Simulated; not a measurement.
# Sn3Lu, r2SCAN: a self-consistent calculation at fixed positions

Program: an electronic-structure code (development build), plane waves with its own PAW datasets. The cell is a known structure type with other elements put in, at an estimated volume. It was generated, and needn't be a real material.

## Input

Lengths are in Å, energies in eV and positions fractional. Keys for the starting density, mixing and convergence are left out.

```yaml
crystal:
  lattice:
    - [4.568248, 0.0, 0.0]
    - [0.0, 4.568248, 0.0]
    - [0.0, 0.0, 4.568248]
  atoms:
    - { symbol: Sn, position: [0.0, 0.5, 0.5] }
    - { symbol: Sn, position: [0.5, 0.0, 0.5] }
    - { symbol: Sn, position: [0.5, 0.5, 0.0] }
    - { symbol: Lu, position: [0.0, 0.0, 0.0] }
kpoints:
  mp_grid: { grid: [4, 4, 4], shift: [0.5, 0.5, 0.5] }
magnetization:
  spin_polarized: false
scf:
  occupations: { method: cold, width: 0.2378 }
  lower_state_search: "off"
hamiltonian:
  pseudopotentials: { kind: paw }
  xc: r2scan
basis:
  ecutwfc: 500
```

## Result

- Free energy: -32860.6310 eV per cell, -8215.1578 eV per atom (its zero depends on the PAW datasets)
- Energy extrapolated to zero smearing: -32860.6160 eV per cell
- Valence electrons: 67
- k-points at the start of the run: 4
- Spin: not polarised

Electrons near each atom are the smooth valence density's integral over a sphere (radii in Å: Sn 1.40, Lu 1.40). The spheres may overlap, only waves up to 11 Å⁻¹ are summed, and the values aren't ionic charges.

| Atom | Electrons |
|---|---|
| Sn 1 | 12.30 |
| Sn 2 | 12.30 |
| Sn 3 | 12.30 |
| Lu 4 | 22.84 |

Long-wave Fourier components of the smooth valence density, as its integral over the cell times exp(-iG·r), in electrons:

| h k l | d, Å | Re | Im |
|---|---|---|---|
| 0 0 1 | 4.568 | 9.94 | 0.00 |
| 0 1 0 | 4.568 | 9.94 | 0.00 |
| 1 0 0 | 4.568 | 9.94 | 0.00 |
| 0 1 1 | 3.230 | 9.11 | 0.00 |
| 0 1 -1 | 3.230 | 9.11 | 0.00 |
| 1 0 1 | 3.230 | 9.11 | 0.00 |
| 1 0 -1 | 3.230 | 9.11 | 0.00 |
| 1 1 0 | 3.230 | 9.11 | 0.00 |
| 1 -1 0 | 3.230 | 9.11 | 0.00 |
| 1 1 1 | 2.638 | 37.4 | 0.00 |
| 1 1 -1 | 2.638 | 37.4 | 0.00 |
| 1 -1 1 | 2.638 | 37.4 | 0.00 |
| 1 -1 -1 | 2.638 | 37.4 | 0.00 |
| 0 0 2 | 2.284 | 32.6 | 0.00 |

This state isn't known to be the ground state.
